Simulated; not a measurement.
# O4Bi2Cl2Cd2, r2SCAN: a self-consistent calculation at fixed positions

Program: an electronic-structure code (development build), plane waves with its own PAW datasets. The cell is a crystal's, with a point defect. It was generated, and needn't be a real material.

## Input

Lengths are in Å, energies in eV and positions fractional. Keys for the starting density, mixing and convergence are left out.

```yaml
crystal:
  lattice:
    - [7.517076, 0.018658, -0.099038]
    - [0.010179, 4.147288, 0.042707]
    - [-1.277265, 0.058272, 5.745734]
  atoms:
    - { symbol: O, position: [0.855597, 0.25226, 0.517143] }
    - { symbol: O, position: [0.151396, 0.782353, 0.51163] }
    - { symbol: Bi, position: [0.391803, 0.246504, 0.52748] }
    - { symbol: O, position: [0.60519, 0.750384, 0.445503] }
    - { symbol: Cl, position: [0.806713, 0.750329, 0.024534] }
    - { symbol: Cl, position: [0.162632, 0.249324, 0.976776] }
    - { symbol: Cd, position: [0.916048, 0.76652, 0.672523] }
    - { symbol: Cd, position: [0.07862, 0.243159, 0.332492] }
    - { symbol: O, position: [0.600248, 0.253082, 0.309727] }
    - { symbol: Bi, position: [0.407624, 0.750929, 0.687425] }
kpoints:
  mp_grid: { grid: [3, 4, 3], shift: [0.5, 0.5, 0.5] }
magnetization:
  spin_polarized: false
scf:
  occupations: { method: cold, width: 0.0992 }
  lower_state_search: "off"
hamiltonian:
  pseudopotentials: { kind: paw }
  xc: r2scan
total_charge: 1
basis:
  ecutwfc: 500
```

## Result

- Free energy: -45791.5383 eV per cell, -4579.1538 eV per atom (its zero depends on the PAW datasets)
- Energy extrapolated to zero smearing: -45791.5363 eV per cell
- Valence electrons: 107
- k-points at the start of the run: 18
- Spin: not polarised

Electrons near each atom are the smooth valence density's integral over a sphere (radii in Å: O 0.95, Bi 1.40, Cl 1.28, Cd 1.40). The spheres may overlap, only waves up to 11 Å⁻¹ are summed, and the values aren't ionic charges.

| Atom | Electrons |
|---|---|
| O 1 | 5.41 |
| O 2 | 5.77 |
| Bi 3 | 13.61 |
| O 4 | 5.40 |
| Cl 5 | 6.18 |
| Cl 6 | 6.24 |
| Cd 7 | 18.69 |
| Cd 8 | 18.99 |
| O 9 | 5.22 |
| Bi 10 | 13.66 |

Long-wave Fourier components of the smooth valence density, as its integral over the cell times exp(-iG·r), in electrons:

| h k l | d, Å | Re | Im |
|---|---|---|---|
| 1 0 0 | 7.316 | 14.2 | -7.44 |
| 0 0 1 | 5.728 | -40.1 | 7.39 |
| 1 0 -1 | 5.117 | 4.22 | 10.1 |
| 0 1 0 | 4.147 | 3.52 | 0.09 |
| 1 0 1 | 4.078 | -1.24 | 1.79 |
| 2 0 0 | 3.658 | 15.8 | 8.05 |
| 1 1 0 | 3.622 | -13.3 | -2.38 |
| 1 -1 0 | 3.593 | 17.8 | 1.16 |
| 2 0 -1 | 3.466 | 21.5 | -8.04 |
| 0 1 1 | 3.393 | -35.3 | 3.97 |
| 0 1 -1 | 3.326 | 30.7 | 1.86 |
| 1 -1 -1 | 3.241 | -11.3 | 4.01 |
| 1 1 -1 | 3.203 | 10.5 | -3.59 |
| 1 1 1 | 2.937 | -16.5 | 1.80 |

This state isn't known to be the ground state.
